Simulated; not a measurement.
# Bi2N6Al2, a composed functional: a self-consistent calculation at fixed positions

Program: an electronic-structure code (development build), plane waves with its own PAW datasets. The cell is a known structure type with other elements put in, at an estimated volume. It was generated, and needn't be a real material.

## Input

Lengths are in Å, energies in eV and positions fractional. Keys for the starting density, mixing and convergence are left out.

```yaml
crystal:
  lattice:
    - [2.725351, 4.720442, 0.0]
    - [-2.725351, 4.720442, 0.0]
    - [0.0, -3.146961, 4.526941]
  atoms:
    - { symbol: Bi, position: [0.0, 0.0, 0.0] }
    - { symbol: Bi, position: [0.5, 0.5, 0.5] }
    - { symbol: "N", position: [0.4907, 0.4354, 0.8743] }
    - { symbol: "N", position: [0.9482, 0.4907, 0.8743] }
    - { symbol: "N", position: [0.4354, 0.9482, 0.8743] }
    - { symbol: "N", position: [0.4482, 0.9354, 0.3743] }
    - { symbol: "N", position: [0.9354, 0.9907, 0.3743] }
    - { symbol: "N", position: [0.9907, 0.4482, 0.3743] }
    - { symbol: Al, position: [0.2222, 0.2222, 0.6666] }
    - { symbol: Al, position: [0.7222, 0.7222, 0.1666] }
kpoints:
  mp_grid: { grid: [4, 4, 4], shift: [0.0, 0.0, 0.5] }
magnetization:
  spin_polarized: false
scf:
  occupations: { method: fermi_dirac, width: 0.0495 }
  lower_state_search: "off"
hamiltonian:
  pseudopotentials: { kind: paw }
  xc:
    exchange: { pbe: { weight: 1.0, kappa: 0.776, mu: 0.1584 } }
    correlation: lyp
basis:
  ecutwfc: 420
```

## Result

- Free energy: -27877.2651 eV per cell, -2787.7265 eV per atom (its zero depends on the PAW datasets)
- Energy extrapolated to zero smearing: -27877.2189 eV per cell
- Valence electrons: 66
- k-points at the start of the run: 10
- Spin: not polarised

Electrons near each atom are the smooth valence density's integral over a sphere (radii in Å: Bi 1.40, N 1.02, Al 1.40). The spheres may overlap, only waves up to 11 Å⁻¹ are summed, and the values aren't ionic charges.

| Atom | Electrons |
|---|---|
| Bi 1 | 12.79 |
| Bi 2 | 12.79 |
| N 3 | 4.79 |
| N 4 | 4.79 |
| N 5 | 4.79 |
| N 6 | 4.79 |
| N 7 | 4.79 |
| N 8 | 4.79 |
| Al 9 | 3.84 |
| Al 10 | 3.84 |

Long-wave Fourier components of the smooth valence density, as its integral over the cell times exp(-iG·r), in electrons:

| h k l | d, Å | Re | Im |
|---|---|---|---|
| 1 1 0 | 3.876 | 11.2 | -5.51 |
| 0 1 -1 | 3.876 | 11.2 | 5.51 |
| 1 0 -1 | 3.876 | 11.2 | 5.51 |
| 0 1 1 | 2.756 | 11.1 | -4.39 |
| 1 0 1 | 2.756 | 11.1 | -4.39 |
| 1 1 -2 | 2.756 | 11.1 | 4.39 |
| 1 2 -1 | 2.725 | 8.45 | 0.00 |
| 1 -1 0 | 2.725 | 8.45 | 0.00 |
| 2 1 -1 | 2.725 | 8.45 | 0.00 |
| 1 2 0 | 2.335 | 2.59 | -2.56 |
| 2 1 0 | 2.335 | -2.59 | 2.56 |
| 1 2 -2 | 2.335 | -2.59 | -2.56 |
| 1 -1 1 | 2.335 | 2.59 | -2.56 |
| 1 -1 -1 | 2.335 | -2.59 | -2.56 |

This state isn't known to be the ground state.
